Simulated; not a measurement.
# BrAsN2Ca4, a composed functional: a self-consistent calculation at fixed positions

Program: an electronic-structure code (development build), plane waves with its own PAW datasets. The cell is a crystal's, with a point defect. It was generated, and needn't be a real material.

## Input

Lengths are in Å, energies in eV and positions fractional. Keys for the starting density, mixing and convergence are left out.

```yaml
crystal:
  lattice:
    - [1.751916, 3.034259, 0.066496]
    - [-1.810447, 3.068052, 0.001054]
    - [0.374408, 0.223128, 20.078648]
  atoms:
    - { symbol: Br, position: [0.306392, 0.312194, 0.754522] }
    - { symbol: As, position: [0.696127, 0.636453, 0.251083] }
    - { symbol: "N", position: [0.983294, 0.988618, 0.999465] }
    - { symbol: "N", position: [0.017229, 0.004786, 0.499015] }
    - { symbol: Ca, position: [0.354396, 0.318779, 0.079264] }
    - { symbol: Ca, position: [0.682376, 0.614099, 0.581604] }
    - { symbol: Ca, position: [0.404429, 0.272401, 0.426877] }
    - { symbol: Ca, position: [0.661478, 0.657869, 0.916544] }
kpoints:
  mp_grid: { grid: [6, 6, 1], shift: [0.0, 0.0, 0.5] }
magnetization:
  spin_polarized: false
scf:
  occupations: { method: gaussian, width: 0.0627 }
  lower_state_search: "off"
hamiltonian:
  pseudopotentials: { kind: paw }
  xc: { exchange: { rpw86: 0.61, pbe: 0.39 }, correlation: pbe }
basis:
  ecutwfc: 420
```

## Result

- Free energy: -15770.7533 eV per cell, -1971.3442 eV per atom (its zero depends on the PAW datasets)
- Energy extrapolated to zero smearing: -15770.7482 eV per cell
- Valence electrons: 72
- k-points at the start of the run: 20
- Spin: not polarised

Electrons near each atom are the smooth valence density's integral over a sphere (radii in Å: Br 1.40, As 1.40, N 1.02, Ca 1.40). The spheres may overlap, only waves up to 11 Å⁻¹ are summed, and the values aren't ionic charges.

| Atom | Electrons |
|---|---|
| Br 1 | 5.95 |
| As 2 | 13.51 |
| N 3 | 4.58 |
| N 4 | 4.63 |
| Ca 5 | 8.44 |
| Ca 6 | 8.43 |
| Ca 7 | 8.49 |
| Ca 8 | 8.41 |

Long-wave Fourier components of the smooth valence density, as its integral over the cell times exp(-iG·r), in electrons:

| h k l | d, Å | Re | Im |
|---|---|---|---|
| 0 0 1 | 20.064 | -0.13 | -7.29 |
| 0 0 2 | 10.032 | 9.07 | 0.38 |
| 0 0 3 | 6.688 | -1.50 | 7.72 |
| 0 0 4 | 5.016 | 15.3 | -0.55 |
| 0 0 5 | 4.013 | -0.90 | -9.25 |
| 0 0 6 | 3.344 | -29.9 | 2.15 |
| 0 1 0 | 3.101 | -11.3 | 2.74 |
| 0 1 -1 | 3.075 | -1.51 | -1.71 |
| 0 1 1 | 3.055 | 0.75 | 4.98 |
| 1 1 0 | 3.050 | -9.36 | -7.16 |
| 1 0 0 | 3.049 | -10.8 | 9.11 |
| 1 0 1 | 3.034 | 4.30 | 2.64 |
| 1 1 1 | 3.026 | -1.59 | 4.63 |
| 1 1 -1 | 3.005 | 0.01 | -1.89 |

This state isn't known to be the ground state.
